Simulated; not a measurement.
# CoO2Cl, PBE: a self-consistent calculation at fixed positions

Program: an electronic-structure code (development build), plane waves with its own PAW datasets. The cell is a known structure type with other elements put in, at an estimated volume. It was generated, and needn't be a real material.

## Input

Lengths are in Å, energies in eV and positions fractional. Keys for the starting density, mixing and convergence are left out.

```yaml
crystal:
  lattice:
    - [3.34174601, 0.0, 0.0]
    - [-1.6708735, 2.89403955, 0.0]
    - [-1.6708735, 0.96467584, 5.13783823]
  atoms:
    - { symbol: Co, position: [0.0, 0.0, 0.0], spin: 3, spin_axis: [1.0, 0.0, 0.0] }
    - { symbol: O, position: [0.4051, 0.5949, 0.2153] }
    - { symbol: O, position: [0.5949, 0.4051, 0.7847] }
    - { symbol: Cl, position: [0.5, 0.5, 0.5] }
kpoints:
  mp_grid: { grid: [6, 6, 4], shift: [0.0, 0.0, 0.5] }
magnetization:
  noncollinear: true
  spin_orbit: false
  spin_spiral: { q: [0.0, 0.0, 0.0] }
scf:
  occupations: { method: fermi_dirac }
hamiltonian:
  pseudopotentials: { kind: paw }
  xc: pbe
basis:
  ecutwfc: 420
```

## Result

- Free energy: -7332.6297 eV per cell, -1833.1574 eV per atom (its zero depends on the PAW datasets)
- Energy extrapolated to zero smearing: -7332.5464 eV per cell
- Valence electrons: 36
- k-points at the start of the run: 42
- Spin: spinor wavefunctions

Electrons near each atom are the smooth valence density's integral over a sphere (radii in Å: Co 1.39, O 0.95, Cl 1.28). The spheres may overlap, only waves up to 11 Å⁻¹ are summed, and the values aren't ionic charges. The spin moments are the program's own, under a smooth weight round each atom that overlaps its neighbours', so an atom can show some of a neighbour's spin and they needn't add up to the total. Each is in the spiral's frame at its atom.

| Atom | Electrons | Spin moment (x, y, z), μB |
|---|---|---|
| Co 1 | 16.12 | 2.01, 0.00, 0.00 |
| O 2 | 5.95 | 0.00, 0.00, 0.00 |
| O 3 | 5.95 | 0.00, 0.00, 0.00 |
| Cl 4 | 8.51 | -0.21, 0.00, 0.00 |

Long-wave Fourier components of the smooth valence density, as its integral over the cell times exp(-iG·r), in electrons:

| h k l | d, Å | Re | Im |
|---|---|---|---|
| 0 0 1 | 5.138 | 11.9 | 0.00 |
| 1 0 0 | 2.844 | 2.10 | 0.00 |
| 1 -1 -1 | 2.844 | 2.10 | 0.00 |
| 0 1 0 | 2.844 | 2.10 | 0.00 |
| 1 0 -1 | 2.709 | 17.7 | 0.00 |
| 1 -1 0 | 2.709 | 17.7 | 0.00 |
| 0 1 1 | 2.709 | 17.7 | 0.00 |
| 0 0 2 | 2.569 | 7.29 | 0.00 |
| 1 0 1 | 2.314 | 7.65 | 0.00 |
| 1 -1 -2 | 2.314 | 7.65 | 0.00 |
| 0 1 -1 | 2.314 | 7.65 | 0.00 |
| 0 1 2 | 2.110 | 14.7 | 0.00 |
| 1 0 -2 | 2.110 | 14.7 | 0.00 |
| 1 -1 1 | 2.110 | 14.7 | 0.00 |

This state isn't known to be the ground state.
